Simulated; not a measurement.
# CuBr4, a composed functional: a self-consistent calculation at fixed positions

Program: an electronic-structure code (development build), plane waves with its own PAW datasets. The system is an isolated atom, molecule or cluster in a periodic box.

## Input

Lengths are in Å, energies in eV and positions fractional. Keys for the starting density, mixing and convergence are left out.

```yaml
crystal:
  lattice:
    - [11.626968, 0.0, 0.0]
    - [0.0, 11.626968, 0.0]
    - [0.0, 0.0, 11.626968]
  atoms:
    - { symbol: Cu, position: [0.5, 0.5, 0.5], spin: 1 }
    - { symbol: Br, position: [0.624377766, 0.624377766, 0.624377766] }
    - { symbol: Br, position: [0.624377766, 0.375622234, 0.375622234] }
    - { symbol: Br, position: [0.375622234, 0.624377766, 0.375622234] }
    - { symbol: Br, position: [0.375622234, 0.375622234, 0.624377766] }
kpoints:
  mp_grid: { grid: [1, 1, 1], shift: [0.0, 0.0, 0.0] }
magnetization:
  spin_polarized: true
scf:
  occupations: { method: fermi_dirac }
hamiltonian:
  pseudopotentials: { kind: paw }
  xc: { exchange: slater, correlation: lyp }
basis:
  ecutwfc: 420
```

## Result

- Free energy: -17136.3625 eV per cell, -3427.2725 eV per atom (its zero depends on the PAW datasets)
- Energy extrapolated to zero smearing: -17136.1640 eV per cell
- Valence electrons: 47
- k-points at the start of the run: 1
- Spin: collinear
- Total spin moment of the cell: about 2.8 μB

Electrons near each atom are the smooth valence density's integral over a sphere (radii in Å: Cu 1.40, Br 1.40). The spheres may overlap, only waves up to 11 Å⁻¹ are summed, and the values aren't ionic charges. The spin moments are the program's own, from other spheres that don't overlap.

| Atom | Electrons | Spin moment, μB |
|---|---|---|
| Cu 1 | 18.19 | 0.57 |
| Br 2 | 5.82 | 0.36 |
| Br 3 | 5.82 | 0.36 |
| Br 4 | 5.82 | 0.36 |
| Br 5 | 5.82 | 0.36 |

Long-wave Fourier components of the smooth valence density, as its integral over the cell times exp(-iG·r), in electrons:

| h k l | d, Å | Re | Im |
|---|---|---|---|
| 0 0 1 | 11.627 | -37.2 | 0.00 |
| 0 1 0 | 11.627 | -37.2 | 0.00 |
| 1 0 0 | 11.627 | -37.2 | 0.00 |
| 0 1 1 | 8.222 | 30.6 | 0.00 |
| 0 1 -1 | 8.222 | 30.6 | 0.00 |
| 1 0 1 | 8.222 | 30.6 | 0.00 |
| 1 0 -1 | 8.222 | 30.6 | 0.00 |
| 1 1 0 | 8.222 | 30.6 | 0.00 |
| 1 -1 0 | 8.222 | 30.6 | 0.00 |
| 1 1 1 | 6.713 | -26.0 | -8.04 |
| 1 1 -1 | 6.713 | -26.0 | 8.04 |
| 1 -1 1 | 6.713 | -26.0 | 8.04 |
| 1 -1 -1 | 6.713 | -26.0 | -8.04 |
| 0 0 2 | 5.814 | 17.6 | 0.00 |

This state isn't known to be the ground state.
